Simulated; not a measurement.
# Cu4O4S4, a composed functional: a self-consistent calculation at fixed positions

Program: an electronic-structure code (development build), plane waves with its own PAW datasets. The cell is a known structure type with other elements put in, at an estimated volume. It was generated, and needn't be a real material.

## Input

Lengths are in Å, energies in eV and positions fractional. Keys for the starting density, mixing and convergence are left out.

```yaml
crystal:
  lattice:
    - [5.45041141, 0.0, 0.0]
    - [0.0, 5.45041141, 0.0]
    - [0.0, 0.0, 5.45041141]
  atoms:
    - { symbol: Cu, position: [0.307, 0.307, 0.307] }
    - { symbol: Cu, position: [0.193, 0.693, 0.807] }
    - { symbol: Cu, position: [0.807, 0.193, 0.693] }
    - { symbol: Cu, position: [0.693, 0.807, 0.193] }
    - { symbol: O, position: [0.928, 0.928, 0.928] }
    - { symbol: O, position: [0.572, 0.072, 0.428] }
    - { symbol: O, position: [0.428, 0.572, 0.072] }
    - { symbol: O, position: [0.072, 0.428, 0.572] }
    - { symbol: S, position: [0.572, 0.572, 0.572] }
    - { symbol: S, position: [0.928, 0.428, 0.072] }
    - { symbol: S, position: [0.072, 0.928, 0.428] }
    - { symbol: S, position: [0.428, 0.072, 0.928] }
kpoints:
  mp_grid: { grid: [4, 4, 4], shift: [0.0, 0.0, 0.0] }
magnetization:
  spin_polarized: false
scf:
  occupations: { method: tetrahedron }
  lower_state_search: "off"
hamiltonian:
  pseudopotentials: { kind: paw }
  xc:
    exchange: { pbe: { weight: 1.0, kappa: 0.944, mu: 0.2701 } }
    correlation: lda
basis:
  ecutwfc: 420
```

## Result

- Free energy: -32743.7291 eV per cell, -2728.6441 eV per atom (its zero depends on the PAW datasets)
- Valence electrons: 124
- k-points at the start of the run: 11
- Spin: not polarised

Electrons near each atom are the smooth valence density's integral over a sphere (radii in Å: Cu 1.40, O 0.95, S 1.32). The spheres may overlap, only waves up to 11 Å⁻¹ are summed, and the values aren't ionic charges.

| Atom | Electrons |
|---|---|
| Cu 1 | 18.72 |
| Cu 2 | 18.72 |
| Cu 3 | 18.72 |
| Cu 4 | 18.72 |
| O 5 | 5.53 |
| O 6 | 5.53 |
| O 7 | 5.53 |
| O 8 | 5.53 |
| S 9 | 5.12 |
| S 10 | 5.12 |
| S 11 | 5.12 |
| S 12 | 5.12 |

Long-wave Fourier components of the smooth valence density, as its integral over the cell times exp(-iG·r), in electrons:

| h k l | d, Å | Re | Im |
|---|---|---|---|
| 0 1 1 | 3.854 | 0.00 | 23.1 |
| 0 1 -1 | 3.854 | 0.00 | 23.1 |
| 1 0 1 | 3.854 | 0.00 | 23.1 |
| 1 0 -1 | 3.854 | 0.00 | -23.1 |
| 1 1 0 | 3.854 | 0.00 | 23.1 |
| 1 -1 0 | 3.854 | 0.00 | 23.1 |
| 1 1 1 | 3.147 | 2.72 | 46.0 |
| 1 1 -1 | 3.147 | 2.72 | -46.0 |
| 1 -1 1 | 3.147 | 2.72 | -46.0 |
| 1 -1 -1 | 3.147 | 2.72 | 46.0 |
| 0 0 2 | 2.725 | -26.1 | 0.00 |
| 0 2 0 | 2.725 | -26.1 | 0.00 |
| 2 0 0 | 2.725 | -26.1 | 0.00 |
| 0 1 2 | 2.438 | 0.00 | 3.31 |

This state isn't known to be the ground state.
